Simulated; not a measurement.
# Fe2S4Si4Zn4Pt4, PBE: a self-consistent calculation at fixed positions

Program: an electronic-structure code (development build), plane waves with its own PAW datasets. The cell is a stack of two films. It was generated, and needn't be a real material.

## Input

Lengths are in Å, energies in eV and positions fractional. Keys for the starting density, mixing and convergence are left out.

```yaml
crystal:
  lattice:
    - [5.909536, 0.008478, 0.004412]
    - [0.005147, 3.607824, 0.031134]
    - [0.009268, 0.107737, 12.543675]
  atoms:
    - { symbol: Fe, position: [0.417064, 0.237389, 0.269093] }
    - { symbol: Fe, position: [0.920329, 0.70915, 0.135337] }
    - { symbol: S, position: [0.769427, 0.237663, 0.053417] }
    - { symbol: S, position: [0.026614, 0.176162, 0.225605] }
    - { symbol: S, position: [0.488771, 0.726712, 0.200117] }
    - { symbol: S, position: [0.280365, 0.681943, 0.061157] }
    - { symbol: Si, position: [0.316173, 0.459623, 0.412022] }
    - { symbol: Si, position: [0.281766, 0.943895, 0.762102] }
    - { symbol: Si, position: [0.789669, 0.462171, 0.593733] }
    - { symbol: Si, position: [0.773455, 0.944056, 0.912997] }
    - { symbol: Zn, position: [0.593968, 0.487541, 0.781037] }
    - { symbol: Zn, position: [0.023668, 0.957357, 0.462604] }
    - { symbol: Zn, position: [0.076947, 0.470785, 0.877953] }
    - { symbol: Zn, position: [0.517314, 0.925635, 0.551438] }
    - { symbol: Pt, position: [0.68912, 0.425759, 0.379943] }
    - { symbol: Pt, position: [0.884995, 0.993963, 0.724506] }
    - { symbol: Pt, position: [0.178511, 0.468951, 0.619279] }
    - { symbol: Pt, position: [0.416901, 0.970511, 0.956269] }
kpoints:
  mp_grid: { grid: [3, 5, 2], shift: [0.5, 0.5, 0.5] }
magnetization:
  spin_polarized: false
scf:
  occupations: { method: fermi_dirac }
  lower_state_search: "off"
hamiltonian:
  pseudopotentials: { kind: paw }
  xc: pbe
basis:
  ecutwfc: 420
```

## Result

- Free energy: -78476.3514 eV per cell, -4359.7973 eV per atom (its zero depends on the PAW datasets)
- Energy extrapolated to zero smearing: -78476.1715 eV per cell
- Valence electrons: 192
- k-points at the start of the run: 15
- Spin: not polarised

Electrons near each atom are the smooth valence density's integral over a sphere (radii in Å: Fe 1.40, S 1.32, Si 1.40, Zn 1.40, Pt 1.40). The spheres may overlap, only waves up to 11 Å⁻¹ are summed, and the values aren't ionic charges.

| Atom | Electrons |
|---|---|
| Fe 1 | 16.97 |
| Fe 2 | 16.28 |
| S 3 | 5.68 |
| S 4 | 5.47 |
| S 5 | 5.90 |
| S 6 | 6.60 |
| Si 7 | 3.88 |
| Si 8 | 3.60 |
| Si 9 | 3.79 |
| Si 10 | 4.20 |
| Zn 11 | 11.52 |
| Zn 12 | 11.27 |
| Zn 13 | 11.38 |
| Zn 14 | 11.35 |
| Pt 15 | 17.14 |
| Pt 16 | 17.33 |
| Pt 17 | 17.14 |
| Pt 18 | 17.85 |

Long-wave Fourier components of the smooth valence density, as its integral over the cell times exp(-iG·r), in electrons:

| h k l | d, Å | Re | Im |
|---|---|---|---|
| 0 0 1 | 12.542 | -4.28 | 5.76 |
| 0 0 2 | 6.271 | -7.28 | -2.24 |
| 1 0 0 | 5.910 | -1.16 | 2.37 |
| 1 0 1 | 5.349 | 2.42 | 7.80 |
| 1 0 -1 | 5.343 | -4.28 | -15.5 |
| 1 0 2 | 4.304 | -7.51 | -29.7 |
| 1 0 -2 | 4.298 | 3.83 | 8.39 |
| 0 0 3 | 4.181 | 0.58 | 2.90 |
| 0 1 0 | 3.607 | -2.23 | -1.20 |
| 0 1 1 | 3.483 | -3.32 | 14.1 |
| 0 1 -1 | 3.451 | 8.68 | 7.99 |
| 1 0 3 | 3.415 | 21.2 | -27.8 |
| 1 0 -3 | 3.411 | -55.1 | 17.0 |
| 0 1 2 | 3.151 | 34.5 | 11.5 |

This state isn't known to be the ground state.
